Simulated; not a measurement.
# ScMn2, r2SCAN: a self-consistent calculation at fixed positions

Program: an electronic-structure code (development build), plane waves with its own PAW datasets. The cell is a crystal's, with a point defect. It was generated, and needn't be a real material.

## Input

Lengths are in Å, energies in eV and positions fractional. Keys for the starting density, mixing and convergence are left out.

```yaml
crystal:
  lattice:
    - [3.115685, 0.033724, -3.291748]
    - [0.046432, 3.228893, 0.012708]
    - [3.178987, 0.05914, 3.35505]
  atoms:
    - { symbol: Sc, position: [0.528519, 0.417732, 0.933762] }
    - { symbol: Mn, position: [0.039411, 0.993301, 0.978958] }
    - { symbol: Mn, position: [0.569499, 0.025517, 0.517964] }
kpoints:
  mp_grid: { grid: [4, 6, 4], shift: [0.0, 0.5, 0.5] }
magnetization:
  spin_polarized: false
scf:
  occupations: { method: fermi_dirac }
  lower_state_search: "off"
hamiltonian:
  pseudopotentials: { kind: paw }
  xc: r2scan
basis:
  ecutwfc: 500
```

## Result

- Free energy: -9941.4203 eV per cell, -3313.8068 eV per atom (its zero depends on the PAW datasets)
- Energy extrapolated to zero smearing: -9941.2927 eV per cell
- Valence electrons: 41
- k-points at the start of the run: 48
- Spin: not polarised

Electrons near each atom are the smooth valence density's integral over a sphere (radii in Å: Sc 1.40, Mn 1.40). The spheres may overlap, only waves up to 11 Å⁻¹ are summed, and the values aren't ionic charges.

| Atom | Electrons |
|---|---|
| Sc 1 | 9.77 |
| Mn 2 | 14.09 |
| Mn 3 | 14.15 |

Long-wave Fourier components of the smooth valence density, as its integral over the cell times exp(-iG·r), in electrons:

| h k l | d, Å | Re | Im |
|---|---|---|---|
| 0 0 1 | 4.614 | 7.61 | 6.58 |
| 1 0 0 | 4.525 | -7.38 | 3.71 |
| 1 0 -1 | 3.323 | 14.9 | -3.65 |
| 0 1 0 | 3.228 | 15.7 | -4.64 |
| 1 0 1 | 3.146 | 13.2 | -8.36 |
| 0 1 1 | 2.678 | -3.02 | -0.23 |
| 1 1 0 | 2.648 | 6.64 | 5.30 |
| 0 1 -1 | 2.613 | -5.48 | -1.07 |
| 1 -1 0 | 2.608 | 4.11 | -3.62 |
| 1 -1 -1 | 2.324 | 18.5 | -9.27 |
| 0 0 2 | 2.307 | 19.9 | 3.99 |
| 1 1 -1 | 2.307 | 20.6 | -7.24 |
| 1 1 1 | 2.286 | 18.4 | -2.86 |
| 2 0 0 | 2.263 | 17.3 | -12.2 |

This state isn't known to be the ground state.
